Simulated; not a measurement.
# CdTiO7Ru2, r2SCAN: a self-consistent calculation at fixed positions

Program: an electronic-structure code (development build), plane waves with its own PAW datasets. The cell is a stack of two films. It was generated, and needn't be a real material.

## Input

Lengths are in Å, energies in eV and positions fractional. Keys for the starting density, mixing and convergence are left out.

```yaml
crystal:
  lattice:
    - [3.450036, 0.003037, -0.000161]
    - [-0.00365, -4.147502, 0.000515]
    - [-0.000405, -0.001077, 8.662792]
  atoms:
    - { symbol: Cd, position: [0.378737, 0.621727, 0.316233], spin: 0.0 }
    - { symbol: Ti, position: [0.924381, 0.112053, 0.106694], spin: 1.0 }
    - { symbol: O, position: [0.42195, 0.096181, 0.331193], spin: 0.0 }
    - { symbol: O, position: [0.86517, 0.599249, 0.322496], spin: 0.0 }
    - { symbol: O, position: [0.383743, 0.624552, 0.104078], spin: 0.0 }
    - { symbol: Ru, position: [0.274985, 0.314988, 0.535407], spin: 2.0 }
    - { symbol: Ru, position: [0.776796, 0.784226, 0.794963], spin: 2.0 }
    - { symbol: O, position: [0.249313, 0.603725, 0.686734], spin: 0.0 }
    - { symbol: O, position: [0.752476, 0.070434, 0.633324], spin: 0.0 }
    - { symbol: O, position: [0.256008, 0.987147, 0.89114], spin: 0.0 }
    - { symbol: O, position: [0.762456, 0.501822, 0.9505], spin: 0.0 }
kpoints:
  mp_grid: { grid: [5, 4, 2], shift: [0.5, 0.0, 0.0] }
magnetization:
  spin_polarized: true
scf:
  occupations: { method: cold, width: 0.0489 }
hamiltonian:
  pseudopotentials: { kind: paw }
  xc: r2scan
basis:
  ecutwfc: 500
```

## Result

- Free energy: -26518.0881 eV per cell, -2410.7353 eV per atom (its zero depends on the PAW datasets)
- Energy extrapolated to zero smearing: -26518.0878 eV per cell
- Valence electrons: 106
- k-points at the start of the run: 22
- Spin: collinear
- Total spin moment of the cell: about 1.1 μB

Electrons near each atom are the smooth valence density's integral over a sphere (radii in Å: Cd 1.40, Ti 1.40, O 0.95, Ru 1.40). The spheres may overlap, only waves up to 11 Å⁻¹ are summed, and the values aren't ionic charges. The spin moments are the program's own, from other spheres that don't overlap.

| Atom | Electrons | Spin moment, μB |
|---|---|---|
| Cd 1 | 21.09 | 0.03 |
| Ti 2 | 10.33 | -0.85 |
| O 3 | 5.73 | 0.12 |
| O 4 | 6.05 | 0.04 |
| O 5 | 5.64 | 0.24 |
| Ru 6 | 15.50 | 1.25 |
| Ru 7 | 15.89 | -0.45 |
| O 8 | 5.80 | 0.17 |
| O 9 | 5.72 | 0.05 |
| O 10 | 5.60 | 0.05 |
| O 11 | 5.65 | 0.08 |

Long-wave Fourier components of the smooth valence density, as its integral over the cell times exp(-iG·r), in electrons:

| h k l | d, Å | Re | Im |
|---|---|---|---|
| 0 0 1 | 8.663 | -6.20 | -5.26 |
| 0 0 2 | 4.331 | -11.5 | 7.44 |
| 0 1 0 | 4.147 | -10.0 | 11.0 |
| 0 1 1 | 3.741 | 7.96 | 19.0 |
| 0 1 -1 | 3.740 | 10.0 | -2.87 |
| 1 0 0 | 3.450 | -7.75 | -8.55 |
| 1 0 -1 | 3.205 | 21.7 | 6.09 |
| 1 0 1 | 3.205 | -2.86 | 24.8 |
| 0 1 2 | 2.996 | -15.7 | -30.0 |
| 0 1 -2 | 2.995 | 18.7 | -17.7 |
| 0 0 3 | 2.888 | 10.4 | 2.73 |
| 1 0 -2 | 2.699 | 4.20 | 3.85 |
| 1 0 2 | 2.699 | 5.01 | -14.1 |
| 1 -1 0 | 2.655 | 12.7 | 15.9 |

This state isn't known to be the ground state.
